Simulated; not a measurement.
# Mn2DySi2, r2SCAN: a self-consistent calculation at fixed positions

Program: an electronic-structure code (development build), plane waves with its own PAW datasets. The cell is strained, with displaced atoms. It was generated, and needn't be a real material.

## Input

Lengths are in Å, energies in eV and positions fractional. Keys for the starting density, mixing and convergence are left out.

```yaml
crystal:
  lattice:
    - [-9.2e-05, 3.980036, 0.003221]
    - [3.986376, -9.2e-05, -0.014074]
    - [2.011902, 1.985678, -5.331081]
  atoms:
    - { symbol: Mn, position: [0.787118, 0.225404, 0.484087] }
    - { symbol: Mn, position: [0.243365, 0.740838, 0.481741] }
    - { symbol: Dy, position: [0.026136, 0.030052, 0.987127] }
    - { symbol: Si, position: [0.403096, 0.36619, 0.231471] }
    - { symbol: Si, position: [0.608997, 0.621932, 0.737373] }
kpoints:
  mp_grid: { grid: [5, 5, 4], shift: [0.0, 0.0, 0.0] }
magnetization:
  spin_polarized: false
scf:
  occupations: { method: tetrahedron }
hamiltonian:
  pseudopotentials: { kind: paw }
  xc: r2scan
basis:
  ecutwfc: 500
```

## Result

- Free energy: -19700.3082 eV per cell, -3940.0616 eV per atom (its zero depends on the PAW datasets)
- Valence electrons: 58
- k-points at the start of the run: 51
- Spin: not polarised

Electrons near each atom are the smooth valence density's integral over a sphere (radii in Å: Mn 1.40, Dy 1.40, Si 1.40). The spheres may overlap, only waves up to 11 Å⁻¹ are summed, and the values aren't ionic charges.

| Atom | Electrons |
|---|---|
| Mn 1 | 14.72 |
| Mn 2 | 14.71 |
| Dy 3 | 17.80 |
| Si 4 | 3.66 |
| Si 5 | 3.64 |

Long-wave Fourier components of the smooth valence density, as the integral over the cell of the density times exp(-iG·r), in electrons:

| h k l | d, Å | Re | Im |
|---|---|---|---|
| 0 0 1 | 5.325 | -9.55 | -1.48 |
| 0 1 1 | 3.742 | 10.8 | -2.15 |
| 1 0 0 | 3.730 | 14.6 | -2.58 |
| 1 0 1 | 3.726 | 8.82 | -1.39 |
| 0 1 0 | 3.725 | 12.9 | -2.72 |
| 1 -1 0 | 2.817 | -5.44 | 4.12 |
| 1 1 1 | 2.817 | -6.40 | -5.41 |
| 0 0 2 | 2.663 | 28.5 | 5.63 |
| 0 1 2 | 2.661 | 13.1 | 0.10 |
| 1 0 -1 | 2.651 | 9.51 | -2.38 |
| 1 0 2 | 2.647 | 15.4 | 0.50 |
| 0 1 -1 | 2.642 | 10.9 | -3.12 |
| 1 -1 -1 | 2.496 | 28.1 | -6.12 |
| 1 1 2 | 2.494 | 28.2 | 1.97 |

This state isn't known to be the ground state. Spin polarisation was switched off, and a magnetic state may lie much lower.
